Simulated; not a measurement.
# OsB, a composed functional: a self-consistent calculation at fixed positions

Program: an electronic-structure code (development build), plane waves with its own PAW datasets. The cell is a known structure type with other elements put in, at an estimated volume. It was generated, and needn't be a real material.

## Input

Lengths are in Å, energies in eV and positions fractional. Keys for the starting density, mixing and convergence are left out.

```yaml
crystal:
  lattice:
    - [0.0, 2.09071538, 2.09071538]
    - [2.09071538, 0.0, 2.09071538]
    - [2.09071538, 2.09071538, 0.0]
  atoms:
    - { symbol: Os, position: [0.0, 0.0, 0.0] }
    - { symbol: B, position: [0.5, 0.5, 0.5] }
kpoints:
  mp_grid: { grid: [7, 7, 7], shift: [0.0, 0.0, 0.0] }
magnetization:
  spin_polarized: false
scf:
  occupations: { method: fermi_dirac }
  lower_state_search: "off"
hamiltonian:
  pseudopotentials: { kind: paw }
  xc: { exchange: { b88: 0.53, rpw86: 0.47 }, correlation: lda }
basis:
  ecutwfc: 420
```

## Result

- Free energy: -11687.9650 eV per cell, -5843.9825 eV per atom (its zero depends on the PAW datasets)
- Energy extrapolated to zero smearing: -11687.9308 eV per cell
- Valence electrons: 19
- k-points at the start of the run: 20
- Spin: not polarised

Electrons near each atom are the smooth valence density's integral over a sphere (radii in Å: Os 1.40, B 1.15). The spheres may overlap, only waves up to 11 Å⁻¹ are summed, and the values aren't ionic charges.

| Atom | Electrons |
|---|---|
| Os 1 | 15.74 |
| B 2 | 3.89 |

Long-wave Fourier components of the smooth valence density, as the integral over the cell of the density times exp(-iG·r), in electrons:

| h k l | d, Å | Re | Im |
|---|---|---|---|
| 0 0 1 | 2.414 | 6.03 | 0.00 |
| 0 1 0 | 2.414 | 6.03 | 0.00 |
| 1 0 0 | 2.414 | 6.03 | 0.00 |
| 1 1 1 | 2.414 | 6.03 | 0.00 |
| 0 1 1 | 2.091 | 6.25 | 0.00 |
| 1 0 1 | 2.091 | 6.25 | 0.00 |
| 1 1 0 | 2.091 | 6.25 | 0.00 |
| 0 1 -1 | 1.478 | 2.53 | 0.00 |
| 1 0 -1 | 1.478 | 2.53 | 0.00 |
| 1 1 2 | 1.478 | 2.53 | 0.00 |
| 1 2 1 | 1.478 | 2.53 | 0.00 |
| 1 -1 0 | 1.478 | 2.53 | 0.00 |
| 2 1 1 | 1.478 | 2.53 | 0.00 |
| 0 1 2 | 1.261 | 1.41 | 0.00 |

This state isn't known to be the ground state.
